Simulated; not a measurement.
# O8S2Ni2, a composed functional: a self-consistent calculation at fixed positions

Program: an electronic-structure code (development build), plane waves with its own PAW datasets. The cell is strained, with displaced atoms. It was generated, and needn't be a real material.

## Input

Lengths are in Å, energies in eV and positions fractional. Keys for the starting density, mixing and convergence are left out.

```yaml
crystal:
  lattice:
    - [2.580844, 3.715612, -0.046937]
    - [2.715957, -3.804429, 0.037918]
    - [0.011088, 0.068581, -6.4842]
  atoms:
    - { symbol: O, position: [0.217806, 0.743244, 0.975436] }
    - { symbol: O, position: [0.745258, 0.250191, 0.449637] }
    - { symbol: O, position: [0.761964, 0.244852, 0.052345] }
    - { symbol: O, position: [0.242167, 0.759612, 0.555441] }
    - { symbol: S, position: [0.35017, 0.623362, 0.74816] }
    - { symbol: S, position: [0.640859, 0.3771, 0.269001] }
    - { symbol: Ni, position: [0.012717, 0.027278, 0.988229] }
    - { symbol: Ni, position: [0.013815, 0.02499, 0.505958] }
    - { symbol: O, position: [0.733142, 0.746787, 0.746609] }
    - { symbol: O, position: [0.273546, 0.230145, 0.243421] }
    - { symbol: O, position: [0.758149, 0.717834, 0.246586] }
    - { symbol: O, position: [0.233955, 0.275324, 0.756111] }
kpoints:
  mp_grid: { grid: [4, 4, 3], shift: [0.0, 0.0, 0.5] }
magnetization:
  spin_polarized: false
scf:
  occupations: { method: fermi_dirac }
  lower_state_search: "off"
hamiltonian:
  pseudopotentials: { kind: paw }
  xc: { exchange: r2scan, correlation: pbe }
basis:
  ecutwfc: 500
```

## Result

- Free energy: -18039.7965 eV per cell, -1503.3164 eV per atom (its zero depends on the PAW datasets)
- Energy extrapolated to zero smearing: -18039.6877 eV per cell
- Valence electrons: 96
- k-points at the start of the run: 26
- Spin: not polarised

Electrons near each atom are the smooth valence density's integral over a sphere (radii in Å: O 0.95, S 1.32, Ni 1.38). The spheres may overlap, only waves up to 11 Å⁻¹ are summed, and the values aren't ionic charges.

| Atom | Electrons |
|---|---|
| O 1 | 5.69 |
| O 2 | 5.99 |
| O 3 | 5.81 |
| O 4 | 5.86 |
| S 5 | 7.87 |
| S 6 | 8.71 |
| Ni 7 | 18.13 |
| Ni 8 | 17.78 |
| O 9 | 5.77 |
| O 10 | 5.85 |
| O 11 | 5.89 |
| O 12 | 5.92 |

Long-wave Fourier components of the smooth valence density, as its integral over the cell times exp(-iG·r), in electrons:

| h k l | d, Å | Re | Im |
|---|---|---|---|
| 0 0 1 | 6.483 | 0.13 | 1.06 |
| 0 1 0 | 4.401 | 24.1 | -5.02 |
| 1 0 0 | 4.259 | 27.1 | -2.43 |
| 1 -1 0 | 3.758 | 27.9 | 0.50 |
| 0 1 -1 | 3.657 | 9.31 | -1.25 |
| 0 1 1 | 3.625 | -9.61 | 0.97 |
| 1 0 1 | 3.585 | 11.5 | 1.68 |
| 1 0 -1 | 3.534 | -8.62 | -2.98 |
| 1 -1 1 | 3.283 | -8.61 | 3.10 |
| 0 0 2 | 3.241 | 19.7 | -0.55 |
| 1 -1 -1 | 3.220 | 8.58 | -1.34 |
| 1 1 0 | 2.647 | 27.6 | -6.11 |
| 0 1 -2 | 2.622 | 26.2 | -4.00 |
| 1 0 2 | 2.599 | 27.0 | -1.74 |

This state isn't known to be the ground state.
